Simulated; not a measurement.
# Mn2O8W2, r2SCAN: a self-consistent calculation at fixed positions

Program: an electronic-structure code (development build), plane waves with its own PAW datasets. The cell is a crystal's, with a point defect. It was generated, and needn't be a real material.

## Input

Lengths are in Å, energies in eV and positions fractional. Keys for the starting density, mixing and convergence are left out.

```yaml
crystal:
  lattice:
    - [4.87901, 0.013001, 0.020546]
    - [0.015514, 5.843156, 0.024321]
    - [-0.079214, 0.020824, 5.097299]
  atoms:
    - { symbol: Mn, position: [0.509899, 0.69911, 0.246196] }
    - { symbol: Mn, position: [0.499974, 0.286411, 0.744656] }
    - { symbol: O, position: [0.992174, 0.179436, 0.230587] }
    - { symbol: W, position: [0.011992, 0.818717, 0.746337] }
    - { symbol: O, position: [0.195374, 0.080288, 0.952054] }
    - { symbol: O, position: [0.773786, 0.114049, 0.54984] }
    - { symbol: O, position: [0.800799, 0.920605, 0.046383] }
    - { symbol: O, position: [0.18788, 0.880631, 0.437944] }
    - { symbol: W, position: [0.254347, 0.356989, 0.374194] }
    - { symbol: O, position: [0.76613, 0.394097, 0.111491] }
    - { symbol: O, position: [0.759299, 0.621549, 0.590888] }
    - { symbol: O, position: [0.237566, 0.617272, 0.894257] }
kpoints:
  mp_grid: { grid: [4, 3, 4], shift: [0.5, 0.0, 0.0] }
magnetization:
  spin_polarized: false
scf:
  occupations: { method: fermi_dirac }
  lower_state_search: "off"
hamiltonian:
  pseudopotentials: { kind: paw }
  xc: r2scan
basis:
  ecutwfc: 500
```

## Result

- Free energy: -33132.8671 eV per cell, -2761.0723 eV per atom (its zero depends on the PAW datasets)
- Energy extrapolated to zero smearing: -33132.6787 eV per cell
- Valence electrons: 106
- k-points at the start of the run: 24
- Spin: not polarised

Electrons near each atom are the smooth valence density's integral over a sphere (radii in Å: Mn 1.40, O 0.95, W 1.40). The spheres may overlap, only waves up to 11 Å⁻¹ are summed, and the values aren't ionic charges.

| Atom | Electrons |
|---|---|
| Mn 1 | 14.23 |
| Mn 2 | 14.52 |
| O 3 | 5.59 |
| W 4 | 13.55 |
| O 5 | 5.57 |
| O 6 | 5.52 |
| O 7 | 5.61 |
| O 8 | 5.72 |
| W 9 | 12.63 |
| O 10 | 5.42 |
| O 11 | 5.69 |
| O 12 | 5.78 |

Long-wave Fourier components of the smooth valence density, as the integral over the cell of the density times exp(-iG·r), in electrons:

| h k l | d, Å | Re | Im |
|---|---|---|---|
| 0 1 0 | 5.843 | -1.63 | 0.34 |
| 0 0 1 | 5.098 | -3.29 | 0.21 |
| 1 0 0 | 4.879 | -2.46 | -4.47 |
| 0 1 1 | 3.857 | 5.52 | 7.24 |
| 0 1 -1 | 3.825 | -0.13 | -2.45 |
| 1 1 0 | 3.755 | 14.0 | 6.88 |
| 1 -1 0 | 3.735 | 18.1 | -3.23 |
| 1 0 -1 | 3.545 | 3.39 | -1.82 |
| 1 0 1 | 3.505 | 0.48 | 4.96 |
| 1 -1 -1 | 3.033 | -32.0 | 4.87 |
| 1 1 -1 | 3.028 | 30.9 | -5.94 |
| 1 1 1 | 3.018 | -26.3 | -0.29 |
| 1 -1 1 | 2.993 | 28.6 | -1.87 |
| 0 2 0 | 2.921 | -18.7 | 2.76 |

This state isn't known to be the ground state. Spin polarisation was switched off, and a magnetic state may lie much lower.
